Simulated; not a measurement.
# N2Re2La6, a composed functional: a self-consistent calculation at fixed positions

Program: an electronic-structure code (development build), plane waves with its own PAW datasets. The cell is a known structure type with other elements put in, at an estimated volume. It was generated, and needn't be a real material.

## Input

Lengths are in Å, energies in eV and positions fractional. Keys for the starting density, mixing and convergence are left out.

```yaml
crystal:
  lattice:
    - [0.0, 6.48328121, 0.0]
    - [6.48328121, 0.0, 0.0]
    - [3.24164061, 3.24164061, -4.87818523]
  atoms:
    - { symbol: "N", position: [0.0, 0.0, 0.0] }
    - { symbol: "N", position: [0.5, 0.5, 0.0] }
    - { symbol: Re, position: [0.75, 0.25, 0.5] }
    - { symbol: Re, position: [0.25, 0.75, 0.5] }
    - { symbol: La, position: [0.685, 0.185, 0.0] }
    - { symbol: La, position: [0.185, 0.315, 0.0] }
    - { symbol: La, position: [0.315, 0.815, 0.0] }
    - { symbol: La, position: [0.815, 0.685, 0.0] }
    - { symbol: La, position: [0.25, 0.25, 0.5] }
    - { symbol: La, position: [0.75, 0.75, 0.5] }
kpoints:
  mp_grid: { grid: [4, 4, 4], shift: [0.0, 0.0, 0.5] }
magnetization:
  spin_polarized: false
scf:
  occupations: { method: fermi_dirac }
  lower_state_search: "off"
hamiltonian:
  pseudopotentials: { kind: paw }
  xc: { exchange: { rpbe: 0.15, rpw86: 0.85 }, correlation: pbe }
basis:
  ecutwfc: 420
```

## Result

- Free energy: -60441.7328 eV per cell, -6044.1733 eV per atom (its zero depends on the PAW datasets)
- Energy extrapolated to zero smearing: -60441.6418 eV per cell
- Valence electrons: 106
- k-points at the start of the run: 11
- Spin: not polarised

Electrons near each atom are the smooth valence density's integral over a sphere (radii in Å: N 1.02, Re 1.40, La 1.40). The spheres may overlap, only waves up to 11 Å⁻¹ are summed, and the values aren't ionic charges.

| Atom | Electrons |
|---|---|
| N 1 | 5.07 |
| N 2 | 5.07 |
| Re 3 | 13.64 |
| Re 4 | 13.64 |
| La 5 | 8.59 |
| La 6 | 8.59 |
| La 7 | 8.59 |
| La 8 | 8.59 |
| La 9 | 8.47 |
| La 10 | 8.47 |

Long-wave Fourier components of the smooth valence density, as its integral over the cell times exp(-iG·r), in electrons:

| h k l | d, Å | Re | Im |
|---|---|---|---|
| 0 0 1 | 4.878 | -0.44 | 0.00 |
| 1 1 1 | 4.584 | -4.94 | 0.00 |
| 1 -1 0 | 4.584 | -4.94 | 0.00 |
| 1 1 0 | 3.341 | 13.5 | 0.00 |
| 1 1 2 | 3.341 | 13.5 | 0.00 |
| 1 -1 1 | 3.341 | 13.5 | 0.00 |
| 1 -1 -1 | 3.341 | 13.5 | 0.00 |
| 0 2 1 | 3.242 | 22.0 | 0.00 |
| 2 0 1 | 3.242 | 22.0 | 0.00 |
| 1 2 1 | 2.779 | 9.40 | 0.00 |
| 1 2 2 | 2.779 | 9.40 | 0.00 |
| 1 -2 0 | 2.779 | -9.40 | 0.00 |
| 1 -2 -1 | 2.779 | -9.40 | 0.00 |
| 2 1 1 | 2.779 | -9.40 | 0.00 |

This state isn't known to be the ground state.
